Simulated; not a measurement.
# Gd2Mg4, PBE with spin-orbit coupling: a self-consistent calculation at fixed positions

Program: an electronic-structure code (development build), plane waves with its own PAW datasets. The cell matches entry 1522432 of the Crystallography Open Database, at 0.983 times its volume per atom.

## Input

Lengths are in Å, energies in eV and positions fractional. Keys for the starting density, mixing and convergence are left out.

```yaml
crystal:
  lattice:
    - [0.0, 4.26270407, 4.26270407]
    - [4.26270407, 0.0, 4.26270407]
    - [4.26270407, 4.26270407, 0.0]
  atoms:
    - { symbol: Gd, position: [0.0, 0.0, 0.0], spin: 7, spin_axis: [0.70711, 0.70711, 0.0] }
    - { symbol: Gd, position: [0.25, 0.25, 0.25], spin: -7, spin_axis: [0.70711, 0.70711, 0.0] }
    - { symbol: Mg, position: [0.625, 0.625, 0.625] }
    - { symbol: Mg, position: [0.125, 0.625, 0.625] }
    - { symbol: Mg, position: [0.625, 0.625, 0.125] }
    - { symbol: Mg, position: [0.625, 0.125, 0.625] }
kpoints:
  mp_grid: { grid: [4, 4, 4], shift: [0.0, 0.0, 0.0] }
magnetization:
  noncollinear: true
  spin_orbit: true
scf:
  occupations: { method: fermi_dirac, width: 0.0181 }
hamiltonian:
  pseudopotentials: { kind: paw_fr }
  xc: pbe
basis:
  ecutwfc: 420
```

## Result

- Free energy: -26380.5996 eV per cell, -4396.7666 eV per atom (its zero depends on the PAW datasets)
- Energy extrapolated to zero smearing: -26380.5969 eV per cell
- Valence electrons: 76
- k-points at the start of the run: 26
- Spin: spinor wavefunctions
- Total spin moment of the cell: about (0.0, 0.0, 0.0) μB

Electrons near each atom are the smooth valence density's integral over a sphere (radii in Å: Gd 1.40, Mg 1.40). The spheres may overlap, only waves up to 11 Å⁻¹ are summed, and the values aren't ionic charges. The spin moments are the program's own, under a smooth weight round each atom that overlaps its neighbours', so an atom can show some of a neighbour's spin and they needn't add up to the total.

| Atom | Electrons | Spin moment (x, y, z), μB |
|---|---|---|
| Gd 1 | 15.64 | 4.70, 4.70, 0.00 |
| Gd 2 | 15.64 | -4.70, -4.70, 0.00 |
| Mg 3 | 8.95 | 0.00, 0.00, 0.00 |
| Mg 4 | 8.95 | 0.00, 0.00, 0.00 |
| Mg 5 | 8.95 | 0.00, 0.00, 0.00 |
| Mg 6 | 8.95 | 0.00, 0.00, 0.00 |

Long-wave Fourier components of the smooth valence density, as its integral over the cell times exp(-iG·r), in electrons:

| h k l | d, Å | Re | Im |
|---|---|---|---|
| 0 0 1 | 4.922 | 2.09 | -2.09 |
| 0 1 0 | 4.922 | 2.09 | -2.09 |
| 1 0 0 | 4.922 | 2.09 | -2.09 |
| 1 1 1 | 4.922 | 2.09 | 2.09 |
| 1 2 1 | 3.014 | 20.7 | 0.00 |
| 2 1 1 | 3.014 | 20.7 | 0.00 |
| 0 1 -1 | 3.014 | 20.7 | 0.00 |
| 1 0 -1 | 3.014 | 20.7 | 0.00 |
| 1 1 2 | 3.014 | 20.7 | 0.00 |
| 1 -1 0 | 3.014 | 20.7 | 0.00 |
| 0 1 2 | 2.571 | 18.3 | 18.3 |
| 0 2 1 | 2.571 | 18.3 | 18.3 |
| 1 0 2 | 2.571 | 18.3 | 18.3 |
| 1 1 -1 | 2.571 | 18.3 | -18.3 |

This state isn't known to be the ground state.
